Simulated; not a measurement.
# Br2ORb3K, r2SCAN: a self-consistent calculation at fixed positions

Program: an electronic-structure code (development build), plane waves with its own PAW datasets. The cell is a crystal's, with a point defect. It was generated, and needn't be a real material.

## Input

Lengths are in Å, energies in eV and positions fractional. Keys for the starting density, mixing and convergence are left out.

```yaml
crystal:
  lattice:
    - [-0.090804, 5.317432, 0.035681]
    - [5.475764, -0.090804, -0.011694]
    - [2.711006, 2.556784, -8.628619]
  atoms:
    - { symbol: Br, position: [0.358191, 0.368705, 0.279543] }
    - { symbol: Br, position: [0.644348, 0.647507, 0.722681] }
    - { symbol: O, position: [0.98807, 0.001649, 0.996914] }
    - { symbol: Rb, position: [0.190105, 0.143569, 0.697852] }
    - { symbol: Rb, position: [0.852421, 0.831971, 0.304086] }
    - { symbol: K, position: [0.492818, 0.998349, 0.996945] }
    - { symbol: Rb, position: [0.998034, 0.503806, 0.996116] }
kpoints:
  mp_grid: { grid: [4, 4, 2], shift: [0.5, 0.0, 0.0] }
magnetization:
  spin_polarized: false
scf:
  occupations: { method: gaussian, width: 0.011 }
  lower_state_search: "off"
hamiltonian:
  pseudopotentials: { kind: paw }
  xc: r2scan
basis:
  ecutwfc: 500
```

## Result

- Free energy: -17539.4531 eV per cell, -2505.6362 eV per atom (its zero depends on the PAW datasets)
- Energy extrapolated to zero smearing: -17539.4531 eV per cell
- Valence electrons: 56
- k-points at the start of the run: 16
- Spin: not polarised

Electrons near each atom are the smooth valence density's integral over a sphere (radii in Å: Br 1.40, O 0.95, Rb 1.40, K 1.40). The spheres may overlap, only waves up to 11 Å⁻¹ are summed, and the values aren't ionic charges.

| Atom | Electrons |
|---|---|
| Br 1 | 6.09 |
| Br 2 | 6.09 |
| O 3 | 5.60 |
| Rb 4 | 7.48 |
| Rb 5 | 7.47 |
| K 6 | 7.86 |
| Rb 7 | 7.50 |

Long-wave Fourier components of the smooth valence density, as its integral over the cell times exp(-iG·r), in electrons:

| h k l | d, Å | Re | Im |
|---|---|---|---|
| 0 0 1 | 8.640 | 14.8 | 0.52 |
| 0 1 1 | 5.224 | 7.39 | 1.24 |
| 0 1 0 | 5.212 | 6.84 | 1.09 |
| 1 0 0 | 5.099 | 5.20 | -0.59 |
| 1 0 1 | 5.061 | 7.07 | -0.75 |
| 0 0 2 | 4.320 | 0.08 | 1.00 |
| 0 1 2 | 3.976 | 3.19 | -0.87 |
| 0 1 -1 | 3.960 | 3.06 | -1.18 |
| 1 0 -1 | 3.932 | 1.73 | 1.47 |
| 1 0 2 | 3.881 | 2.12 | 1.76 |
| 1 -1 0 | 3.879 | 13.1 | -1.86 |
| 1 1 1 | 3.751 | 12.8 | -1.27 |
| 1 -1 -1 | 3.555 | -11.2 | 0.96 |
| 1 -1 1 | 3.522 | -9.25 | 0.44 |

This state isn't known to be the ground state.
